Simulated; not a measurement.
# Cu4P2, r2SCAN +U: a self-consistent calculation at fixed positions

Program: an electronic-structure code (development build), plane waves with its own PAW datasets. The cell is a known structure type with other elements put in, at an estimated volume. It was generated, and needn't be a real material.

## Input

Lengths are in Å, energies in eV and positions fractional. Keys for the starting density, mixing and convergence are left out.

```yaml
crystal:
  lattice:
    - [-2.023845, 3.246332, 3.424884]
    - [4.04769, 0.0, 0.0]
    - [2.023845, 3.246332, -3.424884]
  atoms:
    - { symbol: Cu, position: [0.2165, 0.1659, 0.8847] }
    - { symbol: Cu, position: [0.6153, 0.1659, 0.2835] }
    - { symbol: Cu, position: [0.7835, 0.8341, 0.1153] }
    - { symbol: Cu, position: [0.3847, 0.8341, 0.7165] }
    - { symbol: P, position: [0.7883, 0.5383, 0.7117] }
    - { symbol: P, position: [0.2117, 0.4617, 0.2883] }
kpoints:
  mp_grid: { grid: [4, 5, 4], shift: [0.5, 0.0, 0.5] }
magnetization:
  spin_polarized: false
scf:
  occupations: { method: cold, width: 0.0101 }
  lower_state_search: "off"
hamiltonian:
  pseudopotentials: { kind: paw }
  xc: r2scan
  hubbard:
    projectors: all-electron-ortho-atomic
    sites: [{ species: P, l: p, u_eff: 5.43 }]
basis:
  ecutwfc: 500
```

## Result

- Free energy: -28032.7312 eV per cell, -4672.1219 eV per atom (its zero depends on the PAW datasets)
- Energy extrapolated to zero smearing: -28032.7312 eV per cell
- Valence electrons: 86
- k-points at the start of the run: 26
- Spin: not polarised

Electrons near each atom are the smooth valence density's integral over a sphere (radii in Å: Cu 1.40, P 1.39). The spheres may overlap, only waves up to 11 Å⁻¹ are summed, and the values aren't ionic charges.

| Atom | Electrons |
|---|---|
| Cu 1 | 18.44 |
| Cu 2 | 18.44 |
| Cu 3 | 18.44 |
| Cu 4 | 18.44 |
| P 5 | 4.17 |
| P 6 | 4.17 |

Eigenvalues of the Hubbard occupation matrices (for one spin):

- P 5 3p: 0.57 0.68 0.73
- P 6 3p: 0.57 0.68 0.73

Long-wave Fourier components of the smooth valence density, as its integral over the cell times exp(-iG·r), in electrons:

| h k l | d, Å | Re | Im |
|---|---|---|---|
| 0 0 1 | 4.712 | 16.6 | 0.00 |
| 1 0 0 | 4.712 | -16.6 | 0.00 |
| 0 1 0 | 3.485 | 26.7 | 0.00 |
| 1 -1 -1 | 3.485 | 26.7 | 0.00 |
| 1 0 -1 | 3.425 | -26.3 | 0.00 |
| 1 0 1 | 3.246 | 44.2 | 0.00 |
| 0 1 -1 | 2.425 | 15.0 | 0.00 |
| 1 1 0 | 2.425 | -15.0 | 0.00 |
| 1 -1 -2 | 2.425 | 15.0 | 0.00 |
| 2 -1 -1 | 2.425 | -15.0 | 0.00 |
| 0 1 2 | 2.375 | 22.5 | 0.00 |
| 1 1 1 | 2.375 | 22.5 | 0.00 |
| 1 -1 1 | 2.375 | 22.5 | 0.00 |
| 2 -1 0 | 2.375 | 22.5 | 0.00 |

This state isn't known to be the ground state.
